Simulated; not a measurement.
# BaPt5, r2SCAN: a self-consistent calculation at fixed positions

Program: an electronic-structure code (development build), plane waves with its own PAW datasets. The cell is a known structure type with other elements put in, then strained and with its atoms displaced. It was generated, and needn't be a real material.

## Input

Lengths are in Å, energies in eV and positions fractional. Keys for the starting density, mixing and convergence are left out.

```yaml
crystal:
  lattice:
    - [5.294171, -0.133434, 0.052399]
    - [-2.762643, 4.725821, 0.111107]
    - [0.042894, 0.129789, 4.563295]
  atoms:
    - { symbol: Ba, position: [0.000182, 0.002265, 0.004242] }
    - { symbol: Pt, position: [0.330731, 0.675335, 0.994127] }
    - { symbol: Pt, position: [0.67043, 0.306424, 0.013467] }
    - { symbol: Pt, position: [0.511001, 0.017196, 0.483381] }
    - { symbol: Pt, position: [0.516112, 0.494693, 0.496126] }
    - { symbol: Pt, position: [0.99962, 0.50578, 0.501857] }
kpoints:
  mp_grid: { grid: [4, 4, 4], shift: [0.5, 0.0, 0.5] }
magnetization:
  spin_polarized: false
scf:
  occupations: { method: cold, width: 0.0138 }
  lower_state_search: "off"
hamiltonian:
  pseudopotentials: { kind: paw }
  xc: r2scan
basis:
  ecutwfc: 500
```

## Result

- Free energy: -68650.7944 eV per cell, -11441.7991 eV per atom (its zero depends on the PAW datasets)
- Energy extrapolated to zero smearing: -68650.7943 eV per cell
- Valence electrons: 100
- k-points at the start of the run: 32
- Spin: not polarised

Electrons near each atom are the smooth valence density's integral over a sphere (radii in Å: Ba 1.40, Pt 1.40). The spheres may overlap, only waves up to 11 Å⁻¹ are summed, and the values aren't ionic charges.

| Atom | Electrons |
|---|---|
| Ba 1 | 7.51 |
| Pt 2 | 17.05 |
| Pt 3 | 17.18 |
| Pt 4 | 17.22 |
| Pt 5 | 17.09 |
| Pt 6 | 17.19 |

Long-wave Fourier components of the smooth valence density, as the integral over the cell of the density times exp(-iG·r), in electrons:

| h k l | d, Å | Re | Im |
|---|---|---|---|
| 1 -1 0 | 4.701 | -26.0 | -1.90 |
| 0 1 0 | 4.649 | -19.9 | -2.25 |
| 0 0 1 | 4.557 | -8.11 | -2.52 |
| 1 0 0 | 4.500 | -21.9 | 2.49 |
| 0 1 1 | 3.354 | 5.12 | -0.38 |
| 1 -1 -1 | 3.289 | 2.64 | 2.34 |
| 1 0 1 | 3.279 | 5.61 | -0.22 |
| 1 -1 1 | 3.255 | 0.20 | 4.53 |
| 0 1 -1 | 3.163 | 7.54 | 1.65 |
| 1 0 -1 | 3.130 | 2.58 | -3.69 |
| 1 -2 0 | 2.735 | 12.0 | -1.25 |
| 2 -1 0 | 2.644 | 11.9 | 0.38 |
| 1 1 0 | 2.616 | 11.8 | 2.33 |
| 1 -2 -1 | 2.388 | 26.7 | -3.43 |

This state isn't known to be the ground state.
